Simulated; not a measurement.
# Cs2Ag6Se4, PBE: a self-consistent calculation at fixed positions

Program: an electronic-structure code (development build), plane waves with its own PAW datasets. The cell is strained, with displaced atoms. It was generated, and needn't be a real material. It carries a charge of -1 e.

## Input

Lengths are in Å, energies in eV and positions fractional. Keys for the starting density, mixing and convergence are left out.

```yaml
crystal:
  lattice:
    - [0.000814, 4.403906, -0.020089]
    - [8.312525, -2.200418, 0.053174]
    - [3.429871, 0.038629, -8.360762]
  atoms:
    - { symbol: Cs, position: [0.148786, 0.261547, 0.941976] }
    - { symbol: Cs, position: [0.879194, 0.716478, 0.069671] }
    - { symbol: Ag, position: [0.601501, 0.19053, 0.360783] }
    - { symbol: Ag, position: [0.369358, 0.804704, 0.620868] }
    - { symbol: Se, position: [0.522855, 0.030222, 0.787215] }
    - { symbol: Se, position: [0.499072, 0.939693, 0.20319] }
    - { symbol: Ag, position: [0.050976, 0.082648, 0.622964] }
    - { symbol: Ag, position: [0.960795, 0.88942, 0.396494] }
    - { symbol: Se, position: [0.171669, 0.392515, 0.300152] }
    - { symbol: Se, position: [0.788954, 0.602338, 0.692159] }
    - { symbol: Ag, position: [0.679335, 0.354482, 0.569846] }
    - { symbol: Ag, position: [0.314168, 0.670044, 0.422123] }
kpoints:
  mp_grid: { grid: [4, 3, 2], shift: [0.0, 0.5, 0.5] }
magnetization:
  spin_polarized: false
scf:
  occupations: { method: fermi_dirac, width: 0.0821 }
  lower_state_search: "off"
hamiltonian:
  pseudopotentials: { kind: paw }
  xc: pbe
total_charge: -1
basis:
  ecutwfc: 420
```

## Result

- Free energy: -78754.1627 eV per cell, -6562.8469 eV per atom (its zero depends on the PAW datasets)
- Energy extrapolated to zero smearing: -78754.1210 eV per cell
- Valence electrons: 197
- k-points at the start of the run: 12
- Spin: not polarised

Electrons near each atom are the smooth valence density's integral over a sphere (radii in Å: Cs 1.40, Ag 1.40, Se 1.40). The spheres may overlap, only waves up to 11 Å⁻¹ are summed, and the values aren't ionic charges.

| Atom | Electrons |
|---|---|
| Cs 1 | 6.73 |
| Cs 2 | 6.74 |
| Ag 3 | 18.03 |
| Ag 4 | 18.17 |
| Se 5 | 15.11 |
| Se 6 | 15.18 |
| Ag 7 | 18.09 |
| Ag 8 | 18.09 |
| Se 9 | 15.00 |
| Se 10 | 15.03 |
| Ag 11 | 18.04 |
| Ag 12 | 18.27 |

Long-wave Fourier components of the smooth valence density, as the integral over the cell of the density times exp(-iG·r), in electrons:

| h k l | d, Å | Re | Im |
|---|---|---|---|
| 0 0 1 | 8.378 | -71.8 | -1.11 |
| 0 1 0 | 7.707 | 25.0 | 6.42 |
| 0 1 1 | 7.166 | -1.03 | -2.45 |
| 0 1 -1 | 4.840 | 2.93 | -6.51 |
| 0 1 2 | 4.445 | -1.70 | 3.91 |
| 1 -1 0 | 4.238 | -26.0 | -3.35 |
| 1 0 0 | 4.231 | -16.0 | -1.07 |
| 0 0 2 | 4.189 | -15.1 | -2.70 |
| 0 2 1 | 4.139 | 40.4 | 5.87 |
| 1 0 1 | 3.959 | -13.3 | 1.48 |
| 1 -1 -1 | 3.934 | -12.5 | 0.86 |
| 0 2 0 | 3.854 | -5.02 | 5.95 |
| 1 -1 1 | 3.646 | 26.6 | 11.2 |
| 1 0 -1 | 3.618 | 13.3 | 1.47 |

This state isn't known to be the ground state.
